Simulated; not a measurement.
# In11Ca3, a composed functional: a self-consistent calculation at fixed positions

Program: an electronic-structure code (development build), plane waves with its own PAW datasets. The cell is a known structure type with other elements put in, at an estimated volume. It was generated, and needn't be a real material.

## Input

Lengths are in Å, energies in eV and positions fractional. Keys for the starting density, mixing and convergence are left out.

```yaml
crystal:
  lattice:
    - [-2.40697, 6.961873, 5.478804]
    - [4.813939, 0.0, 0.0]
    - [2.40697, 6.961873, -5.478804]
  atoms:
    - { symbol: In, position: [0.5, 0.0, 0.5] }
    - { symbol: In, position: [0.69543, 0.5, 0.69543] }
    - { symbol: In, position: [0.30457, 0.5, 0.30457] }
    - { symbol: In, position: [0.7152, 0.34257, 0.03006] }
    - { symbol: In, position: [0.96994, 0.34257, 0.2848] }
    - { symbol: In, position: [0.2848, 0.65743, 0.96994] }
    - { symbol: In, position: [0.03006, 0.65743, 0.7152] }
    - { symbol: In, position: [0.42283, 0.14751, 0.12781] }
    - { symbol: In, position: [0.87219, 0.14751, 0.57717] }
    - { symbol: In, position: [0.57717, 0.85249, 0.87219] }
    - { symbol: In, position: [0.12781, 0.85249, 0.42283] }
    - { symbol: Ca, position: [0.0, 0.0, 0.0] }
    - { symbol: Ca, position: [0.31016, 0.31016, 0.68984] }
    - { symbol: Ca, position: [0.68984, 0.68984, 0.31016] }
kpoints:
  mp_grid: { grid: [2, 4, 2], shift: [0.0, 0.5, 0.0] }
magnetization:
  spin_polarized: false
scf:
  occupations: { method: fermi_dirac }
  lower_state_search: "off"
hamiltonian:
  pseudopotentials: { kind: paw }
  xc: { exchange: b88, correlation: pbe }
basis:
  ecutwfc: 420
```

## Result

- Free energy: -67254.2726 eV per cell, -4803.8766 eV per atom (its zero depends on the PAW datasets)
- Energy extrapolated to zero smearing: -67254.1350 eV per cell
- Valence electrons: 173
- k-points at the start of the run: 6
- Spin: not polarised

Electrons near each atom are the smooth valence density's integral over a sphere (radii in Å: In 1.40, Ca 1.40). The spheres may overlap, only waves up to 11 Å⁻¹ are summed, and the values aren't ionic charges.

| Atom | Electrons |
|---|---|
| In 1 | 11.44 |
| In 2 | 11.56 |
| In 3 | 11.56 |
| In 4 | 11.57 |
| In 5 | 11.57 |
| In 6 | 11.57 |
| In 7 | 11.57 |
| In 8 | 11.58 |
| In 9 | 11.58 |
| In 10 | 11.58 |
| In 11 | 11.58 |
| Ca 12 | 8.40 |
| Ca 13 | 8.42 |
| Ca 14 | 8.42 |

Long-wave Fourier components of the smooth valence density, as its integral over the cell times exp(-iG·r), in electrons:

| h k l | d, Å | Re | Im |
|---|---|---|---|
| 0 0 1 | 8.611 | -3.89 | 0.00 |
| 1 0 0 | 8.611 | -3.89 | 0.00 |
| 1 0 1 | 6.962 | -25.5 | 0.00 |
| 1 0 -1 | 5.479 | -0.39 | 0.00 |
| 0 1 1 | 4.550 | -15.5 | 0.00 |
| 1 -1 0 | 4.550 | -15.5 | 0.00 |
| 0 1 0 | 4.407 | -6.04 | 0.00 |
| 1 -1 -1 | 4.407 | -6.00 | 0.00 |
| 0 0 2 | 4.306 | 2.24 | 0.00 |
| 2 0 0 | 4.306 | 2.24 | 0.00 |
| 1 0 2 | 4.274 | 3.67 | 0.00 |
| 2 0 1 | 4.274 | 3.67 | 0.00 |
| 0 1 2 | 3.724 | 4.60 | 0.00 |
| 1 1 1 | 3.724 | 4.61 | 0.00 |

This state isn't known to be the ground state.
